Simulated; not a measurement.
# RbRh2Sb2, LDA with spin-orbit coupling: a self-consistent calculation at fixed positions

Program: an electronic-structure code (development build), plane waves with its own PAW datasets. The cell is a known structure type with other elements put in, then strained and with its atoms displaced. It was generated, and needn't be a real material.

## Input

Lengths are in Å, energies in eV and positions fractional. Keys for the starting density, mixing and convergence are left out.

```yaml
crystal:
  lattice:
    - [-0.015185, 4.303707, 0.032177]
    - [4.304726, -0.015185, -0.007998]
    - [2.158141, 2.09047, -7.248613]
  atoms:
    - { symbol: Rb, position: [0.017838, 0.019964, 0.011759] }
    - { symbol: Rh, position: [0.747151, 0.302536, 0.500934], spin: 1, spin_axis: [0.27504, 0.26642, -0.92378] }
    - { symbol: Rh, position: [0.248871, 0.787677, 0.519233], spin: 1, spin_axis: [0.27504, 0.26642, -0.92378] }
    - { symbol: Sb, position: [0.411139, 0.3467, 0.308765] }
    - { symbol: Sb, position: [0.506235, 0.629789, 0.75209] }
kpoints:
  mp_grid: { grid: [4, 5, 3], shift: [0.5, 0.0, 0.5] }
magnetization:
  noncollinear: true
  spin_orbit: true
scf:
  occupations: { method: fermi_dirac }
hamiltonian:
  pseudopotentials: { kind: paw_fr }
  xc: lda
basis:
  ecutwfc: 420
```

## Result

- Free energy: -28408.4383 eV per cell, -5681.6877 eV per atom (its zero depends on the PAW datasets)
- Energy extrapolated to zero smearing: -28408.4061 eV per cell
- Valence electrons: 73
- k-points at the start of the run: 60
- Spin: spinor wavefunctions, with every site's spin moment under 0.01 μB

Electrons near each atom are the smooth valence density's integral over a sphere (radii in Å: Rb 1.40, Rh 1.40, Sb 1.40). The spheres may overlap, only waves up to 11 Å⁻¹ are summed, and the values aren't ionic charges.

| Atom | Electrons |
|---|---|
| Rb 1 | 7.48 |
| Rh 2 | 16.25 |
| Rh 3 | 16.34 |
| Sb 4 | 13.40 |
| Sb 5 | 13.28 |

Long-wave Fourier components of the smooth valence density, as its integral over the cell times exp(-iG·r), in electrons:

| h k l | d, Å | Re | Im |
|---|---|---|---|
| 0 0 1 | 7.260 | -28.3 | 2.33 |
| 1 0 0 | 4.143 | -14.9 | -6.04 |
| 0 1 1 | 4.131 | -9.01 | 0.67 |
| 0 1 0 | 4.123 | -9.39 | -1.37 |
| 1 0 1 | 4.109 | 4.67 | -1.33 |
| 0 0 2 | 3.630 | 11.4 | 3.35 |
| 1 0 -1 | 3.240 | 11.1 | 3.47 |
| 0 1 2 | 3.222 | 21.1 | -6.73 |
| 0 1 -1 | 3.211 | 22.5 | 3.52 |
| 1 0 2 | 3.192 | 19.9 | -3.12 |
| 1 -1 0 | 3.054 | -1.75 | -3.53 |
| 1 1 1 | 3.033 | -1.33 | 7.98 |
| 1 -1 -1 | 2.828 | 29.1 | 10.0 |
| 1 1 0 | 2.806 | 29.0 | -4.23 |

This state isn't known to be the ground state.
